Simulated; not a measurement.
# F6SnCu, r2SCAN: a self-consistent calculation at fixed positions

Program: an electronic-structure code (development build), plane waves with its own PAW datasets. The cell is strained, with displaced atoms. It was generated, and needn't be a real material.

## Input

Lengths are in Å, energies in eV and positions fractional. Keys for the starting density, mixing and convergence are left out.

```yaml
crystal:
  lattice:
    - [2.980365, 1.48602, 4.258828]
    - [-2.233881, 4.464731, 0.010378]
    - [-2.449417, 1.485704, 4.242121]
  atoms:
    - { symbol: F, position: [0.783292, 0.257803, 0.092825] }
    - { symbol: F, position: [0.251618, 0.735363, 0.893505] }
    - { symbol: F, position: [0.735151, 0.639388, 0.50318] }
    - { symbol: F, position: [0.25025, 0.36545, 0.515252] }
    - { symbol: Sn, position: [0.502568, 0.487151, 0.01951] }
    - { symbol: Cu, position: [0.020193, 0.992516, 0.991172] }
    - { symbol: F, position: [0.269119, 0.148922, 0.118533] }
    - { symbol: F, position: [0.753351, 0.818404, 0.928466] }
kpoints:
  mp_grid: { grid: [4, 4, 5], shift: [0.0, 0.0, 0.5] }
magnetization:
  spin_polarized: false
scf:
  occupations: { method: fermi_dirac, width: 0.0486 }
  lower_state_search: "off"
hamiltonian:
  pseudopotentials: { kind: paw }
  xc: r2scan
basis:
  ecutwfc: 500
```

## Result

- Free energy: -17528.7080 eV per cell, -2191.0885 eV per atom (its zero depends on the PAW datasets)
- Energy extrapolated to zero smearing: -17528.6779 eV per cell
- Valence electrons: 75
- k-points at the start of the run: 42
- Spin: not polarised

Electrons near each atom are the smooth valence density's integral over a sphere (radii in Å: F 0.96, Sn 1.40, Cu 1.40). The spheres may overlap, only waves up to 11 Å⁻¹ are summed, and the values aren't ionic charges.

| Atom | Electrons |
|---|---|
| F 1 | 6.79 |
| F 2 | 6.80 |
| F 3 | 6.76 |
| F 4 | 6.77 |
| Sn 5 | 13.25 |
| Cu 6 | 19.12 |
| F 7 | 6.85 |
| F 8 | 6.84 |

Long-wave Fourier components of the smooth valence density, as its integral over the cell times exp(-iG·r), in electrons:

| h k l | d, Å | Re | Im |
|---|---|---|---|
| 1 0 0 | 4.576 | 6.01 | -2.00 |
| 1 0 1 | 4.244 | 8.24 | 1.28 |
| 0 1 0 | 4.209 | 3.44 | 0.73 |
| 0 1 1 | 4.144 | 5.82 | 0.92 |
| 0 0 1 | 3.812 | 32.5 | -0.62 |
| 1 -1 0 | 3.663 | 31.7 | -3.14 |
| 1 1 1 | 3.661 | 29.5 | -0.13 |
| 1 1 0 | 2.733 | 14.5 | -2.06 |
| 1 -1 -1 | 2.698 | 14.7 | -2.68 |
| 2 0 1 | 2.695 | 16.4 | 0.00 |
| 1 -1 1 | 2.588 | 7.83 | -3.68 |
| 1 1 2 | 2.557 | 7.76 | 1.69 |
| 0 2 1 | 2.496 | 5.26 | 1.03 |
| 1 0 -1 | 2.373 | 6.40 | -1.93 |

This state isn't known to be the ground state.
